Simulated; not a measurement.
# Cs2Y2Cd2Se6, a composed functional: a self-consistent calculation at fixed positions

Program: an electronic-structure code (development build), plane waves with its own PAW datasets. The cell is a known structure type with other elements put in, at an estimated volume, with no exact symmetry. It was generated, and needn't be a real material.

## Input

Lengths are in Å, energies in eV and positions fractional. Keys for the starting density, mixing and convergence are left out.

```yaml
crystal:
  lattice:
    - [4.14047842, -0.02695336, 0.01389079]
    - [2.12053612, -7.83766674, 0.00812661]
    - [-0.03625967, 0.00165239, -10.84956348]
  atoms:
    - { symbol: Cs, position: [0.769598, 0.525683, 0.767606] }
    - { symbol: Cs, position: [0.241, 0.47792, 0.258763] }
    - { symbol: "Y", position: [0.967342, 0.982232, 0.99529] }
    - { symbol: "Y", position: [0.015915, 0.989718, 0.473718] }
    - { symbol: Cd, position: [0.524673, 0.088983, 0.769451] }
    - { symbol: Cd, position: [0.53832, 0.882083, 0.241789] }
    - { symbol: Se, position: [0.422579, 0.236831, 0.952243] }
    - { symbol: Se, position: [0.562717, 0.765529, 0.454533] }
    - { symbol: Se, position: [0.657595, 0.727554, 0.059963] }
    - { symbol: Se, position: [0.355458, 0.238232, 0.552662] }
    - { symbol: Se, position: [0.027338, 0.860771, 0.752896] }
    - { symbol: Se, position: [0.954639, 0.118496, 0.23643] }
kpoints:
  mp_grid: { grid: [5, 3, 2], shift: [0.0, 0.0, 0.0] }
magnetization:
  spin_polarized: false
scf:
  occupations: { method: fermi_dirac }
  lower_state_search: "off"
hamiltonian:
  pseudopotentials: { kind: paw }
  xc: { exchange: { slater: 0.42, pbe: 0.58 }, correlation: lyp }
basis:
  ecutwfc: 420
```

## Result

- Free energy: -67568.6643 eV per cell, -5630.7220 eV per atom (its zero depends on the PAW datasets)
- Energy extrapolated to zero smearing: -67568.6643 eV per cell
- Valence electrons: 176
- k-points at the start of the run: 16
- Spin: not polarised

Electrons near each atom are the smooth valence density's integral over a sphere (radii in Å: Cs 1.40, Y 1.40, Cd 1.40, Se 1.40). The spheres may overlap, only waves up to 11 Å⁻¹ are summed, and the values aren't ionic charges.

| Atom | Electrons |
|---|---|
| Cs 1 | 6.70 |
| Cs 2 | 6.68 |
| Y 3 | 8.90 |
| Y 4 | 8.93 |
| Cd 5 | 19.07 |
| Cd 6 | 19.03 |
| Se 7 | 15.24 |
| Se 8 | 15.22 |
| Se 9 | 15.21 |
| Se 10 | 15.03 |
| Se 11 | 15.18 |
| Se 12 | 15.13 |

Long-wave Fourier components of the smooth valence density, as its integral over the cell times exp(-iG·r), in electrons:

| h k l | d, Å | Re | Im |
|---|---|---|---|
| 0 0 1 | 10.849 | 5.18 | -1.88 |
| 0 1 0 | 7.824 | 56.2 | 5.69 |
| 0 1 -1 | 6.346 | -16.9 | -1.60 |
| 0 1 1 | 6.345 | 17.3 | -0.67 |
| 0 0 2 | 5.425 | -13.0 | 3.00 |
| 0 1 -2 | 4.458 | -19.9 | -7.39 |
| 0 1 2 | 4.457 | -15.6 | 0.48 |
| 1 1 0 | 4.015 | -26.5 | 5.52 |
| 1 0 0 | 3.990 | -29.5 | 7.79 |
| 0 2 0 | 3.912 | -20.7 | -1.50 |
| 1 1 -1 | 3.774 | 33.0 | 9.74 |
| 1 1 1 | 3.758 | -34.9 | 7.31 |
| 1 0 -1 | 3.752 | -8.12 | 12.6 |
| 1 0 1 | 3.737 | 8.33 | 11.9 |

This state isn't known to be the ground state.
